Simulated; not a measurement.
# Sc4Pt6Si4, r2SCAN: a self-consistent calculation at fixed positions

Program: an electronic-structure code (development build), plane waves with its own PAW datasets. The cell is strained, with displaced atoms. It was generated, and needn't be a real material.

## Input

Lengths are in Å, energies in eV and positions fractional. Keys for the starting density, mixing and convergence are left out.

```yaml
crystal:
  lattice:
    - [6.363981, 0.076776, -0.103375]
    - [0.104971, 8.694078, 0.108142]
    - [-0.065658, 0.050237, 4.093537]
  atoms:
    - { symbol: Sc, position: [0.394675, 0.168866, 0.999456] }
    - { symbol: Sc, position: [0.608625, 0.826595, 0.999494] }
    - { symbol: Sc, position: [0.893981, 0.329577, 0.002266] }
    - { symbol: Sc, position: [0.103631, 0.673177, 0.996601] }
    - { symbol: Pt, position: [0.192721, 0.41253, 0.496643] }
    - { symbol: Pt, position: [0.812827, 0.580238, 0.498922] }
    - { symbol: Pt, position: [0.688429, 0.088837, 0.492182] }
    - { symbol: Pt, position: [0.305937, 0.913682, 0.499719] }
    - { symbol: Pt, position: [0.0065, 0.998381, 0.998051] }
    - { symbol: Pt, position: [0.504917, 0.5036, 0.007649] }
    - { symbol: Si, position: [0.079506, 0.148347, 0.503501] }
    - { symbol: Si, position: [0.921553, 0.84981, 0.486744] }
    - { symbol: Si, position: [0.573241, 0.351797, 0.485704] }
    - { symbol: Si, position: [0.419066, 0.652764, 0.499621] }
kpoints:
  mp_grid: { grid: [3, 2, 5], shift: [0.0, 0.5, 0.5] }
magnetization:
  spin_polarized: false
scf:
  occupations: { method: fermi_dirac }
  lower_state_search: "off"
hamiltonian:
  pseudopotentials: { kind: paw }
  xc: r2scan
basis:
  ecutwfc: 500
```

## Result

- Free energy: -86356.9464 eV per cell, -6168.3533 eV per atom (its zero depends on the PAW datasets)
- Energy extrapolated to zero smearing: -86356.8976 eV per cell
- Valence electrons: 168
- k-points at the start of the run: 15
- Spin: not polarised

Electrons near each atom are the smooth valence density's integral over a sphere (radii in Å: Sc 1.40, Pt 1.40, Si 1.40). The spheres may overlap, only waves up to 11 Å⁻¹ are summed, and the values aren't ionic charges.

| Atom | Electrons |
|---|---|
| Sc 1 | 9.54 |
| Sc 2 | 9.53 |
| Sc 3 | 9.54 |
| Sc 4 | 9.56 |
| Pt 5 | 17.20 |
| Pt 6 | 17.18 |
| Pt 7 | 17.20 |
| Pt 8 | 17.25 |
| Pt 9 | 17.30 |
| Pt 10 | 17.32 |
| Si 11 | 3.91 |
| Si 12 | 3.87 |
| Si 13 | 3.99 |
| Si 14 | 3.90 |

Long-wave Fourier components of the smooth valence density, as its integral over the cell times exp(-iG·r), in electrons:

| h k l | d, Å | Re | Im |
|---|---|---|---|
| 0 1 0 | 8.690 | -0.28 | -0.04 |
| 1 0 0 | 6.360 | 0.36 | -0.45 |
| 1 1 0 | 5.194 | 3.88 | -1.36 |
| 1 -1 0 | 5.073 | 2.94 | -2.04 |
| 0 2 0 | 4.345 | 33.9 | 0.00 |
| 0 0 1 | 4.091 | -3.89 | -1.77 |
| 0 1 1 | 3.738 | -0.27 | 1.79 |
| 0 1 -1 | 3.666 | 0.98 | 0.66 |
| 1 2 0 | 3.630 | 24.0 | 1.54 |
| 1 -2 0 | 3.547 | -22.9 | -1.17 |
| 1 0 -1 | 3.493 | -0.74 | -0.43 |
| 1 0 1 | 3.390 | 0.65 | 1.36 |
| 1 -1 -1 | 3.250 | 25.5 | -0.20 |
| 1 1 -1 | 3.232 | 24.1 | -0.56 |

This state isn't known to be the ground state.
